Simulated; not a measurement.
# CCl4, a composed functional: a self-consistent calculation at fixed positions

Program: an electronic-structure code (development build), plane waves with its own PAW datasets. The system is an isolated atom, molecule or cluster in a periodic box.

## Input

Lengths are in Å, energies in eV and positions fractional. Keys for the starting density, mixing and convergence are left out.

```yaml
crystal:
  lattice:
    - [13.070976, 0.0, 0.0]
    - [0.0, 12.933856, 0.0]
    - [0.0, 0.0, 13.165353]
  atoms:
    - { symbol: C, position: [0.530962948, 0.528489789, 0.515819988] }
    - { symbol: Cl, position: [0.523101788, 0.594530333, 0.394992987] }
    - { symbol: Cl, position: [0.602155026, 0.597937228, 0.605007013] }
    - { symbol: Cl, position: [0.586863512, 0.402062772, 0.499497927] }
    - { symbol: Cl, position: [0.397844974, 0.511252411, 0.559419684] }
kpoints:
  mp_grid: { grid: [1, 1, 1], shift: [0.0, 0.0, 0.0] }
magnetization:
  spin_polarized: false
scf:
  occupations: { method: fermi_dirac }
  lower_state_search: "off"
hamiltonian:
  pseudopotentials: { kind: paw }
  xc:
    exchange: { pbe: { weight: 1.0, kappa: 1.251, mu: 0.2399 } }
    correlation: pbesol
basis:
  ecutwfc: 420
```

## Result

- Free energy: -4614.0079 eV per cell, -922.8016 eV per atom (its zero depends on the PAW datasets)
- Energy extrapolated to zero smearing: -4614.0079 eV per cell
- Valence electrons: 32
- k-points at the start of the run: 1
- Spin: not polarised

Electrons near each atom are the smooth valence density's integral over a sphere (radii in Å: C 1.06, Cl 1.28). The spheres may overlap, only waves up to 11 Å⁻¹ are summed, and the values aren't ionic charges.

| Atom | Electrons |
|---|---|
| C 1 | 4.04 |
| Cl 2 | 6.29 |
| Cl 3 | 6.35 |
| Cl 4 | 6.30 |
| Cl 5 | 6.26 |

Long-wave Fourier components of the smooth valence density, as its integral over the cell times exp(-iG·r), in electrons:

| h k l | d, Å | Re | Im |
|---|---|---|---|
| 0 0 1 | 13.165 | -27.5 | 2.80 |
| 1 0 0 | 13.071 | -27.0 | 5.17 |
| 0 1 0 | 12.934 | -27.1 | 4.90 |
| 1 0 1 | 9.276 | 22.7 | -5.74 |
| 1 0 -1 | 9.276 | 23.6 | -2.74 |
| 0 1 1 | 9.226 | 23.0 | -5.81 |
| 0 1 -1 | 9.226 | 23.6 | -0.54 |
| 1 1 0 | 9.194 | 22.1 | -7.88 |
| 1 -1 0 | 9.194 | 23.5 | 0.85 |
| 1 1 1 | 7.538 | -19.6 | 6.34 |
| 1 1 -1 | 7.538 | -19.5 | 5.11 |
| 1 -1 1 | 7.538 | -19.5 | 2.38 |
| 1 -1 -1 | 7.538 | -20.0 | -2.45 |
| 0 0 2 | 6.583 | 16.8 | -4.67 |

This state isn't known to be the ground state.
